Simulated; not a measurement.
# O3TiLa, a composed functional +U: a self-consistent calculation at fixed positions

Program: an electronic-structure code (development build), plane waves with its own PAW datasets. The cell is strained, with displaced atoms. It was generated, and needn't be a real material.

## Input

Lengths are in Å, energies in eV and positions fractional. Keys for the starting density, mixing and convergence are left out.

```yaml
crystal:
  lattice:
    - [3.776236, 0.016208, -0.007701]
    - [0.016208, 3.770643, -0.000181]
    - [-0.007701, -0.000181, 3.786893]
  atoms:
    - { symbol: O, position: [0.487835, 0.497736, 0.981746] }
    - { symbol: O, position: [0.014404, 0.489332, 0.512275] }
    - { symbol: O, position: [0.505935, 0.016147, 0.466916] }
    - { symbol: Ti, position: [0.461307, 0.55366, 0.482485] }
    - { symbol: La, position: [0.985816, 0.095506, 0.977647] }
kpoints:
  mp_grid: { grid: [5, 5, 5], shift: [0.0, 0.0, 0.5] }
magnetization:
  spin_polarized: false
scf:
  occupations: { method: fermi_dirac }
  lower_state_search: "off"
hamiltonian:
  pseudopotentials: { kind: paw }
  xc: { exchange: r2scan, correlation: pbesol }
  hubbard:
    projectors: all-electron-ortho-atomic
    sites: [{ species: Ti, l: d, u_eff: 6.82 }]
basis:
  ecutwfc: 500
```

## Result

- Free energy: -10494.7860 eV per cell, -2098.9572 eV per atom (its zero depends on the PAW datasets)
- Energy extrapolated to zero smearing: -10494.7591 eV per cell
- Valence electrons: 41
- k-points at the start of the run: 63
- Spin: not polarised

Electrons near each atom are the smooth valence density's integral over a sphere (radii in Å: O 0.95, Ti 1.40, La 1.40). The spheres may overlap, only waves up to 11 Å⁻¹ are summed, and the values aren't ionic charges.

| Atom | Electrons |
|---|---|
| O 1 | 5.94 |
| O 2 | 5.99 |
| O 3 | 5.96 |
| Ti 4 | 13.13 |
| La 5 | 8.37 |

Eigenvalues of the Hubbard occupation matrices (for one spin):

- Ti 4 3d: 0.11 0.13 0.23 0.25 0.45

Long-wave Fourier components of the smooth valence density, as the integral over the cell of the density times exp(-iG·r), in electrons:

| h k l | d, Å | Re | Im |
|---|---|---|---|
| 0 0 1 | 3.787 | -7.82 | -0.22 |
| 1 0 0 | 3.776 | -7.71 | -2.18 |
| 0 1 0 | 3.771 | -8.50 | -1.33 |
| 1 1 0 | 2.680 | 5.20 | -1.16 |
| 1 0 -1 | 2.679 | 5.40 | -0.10 |
| 0 1 -1 | 2.672 | 4.31 | -2.74 |
| 0 1 1 | 2.672 | 5.12 | -3.98 |
| 1 0 1 | 2.668 | 5.15 | 3.63 |
| 1 -1 0 | 2.657 | 3.79 | 6.32 |
| 1 1 -1 | 2.191 | 6.58 | -1.15 |
| 1 1 1 | 2.184 | 6.84 | -0.17 |
| 1 -1 -1 | 2.178 | 7.28 | -2.42 |
| 1 -1 1 | 2.172 | 7.31 | -1.31 |
| 0 0 2 | 1.893 | 13.6 | 2.63 |

This state isn't known to be the ground state.
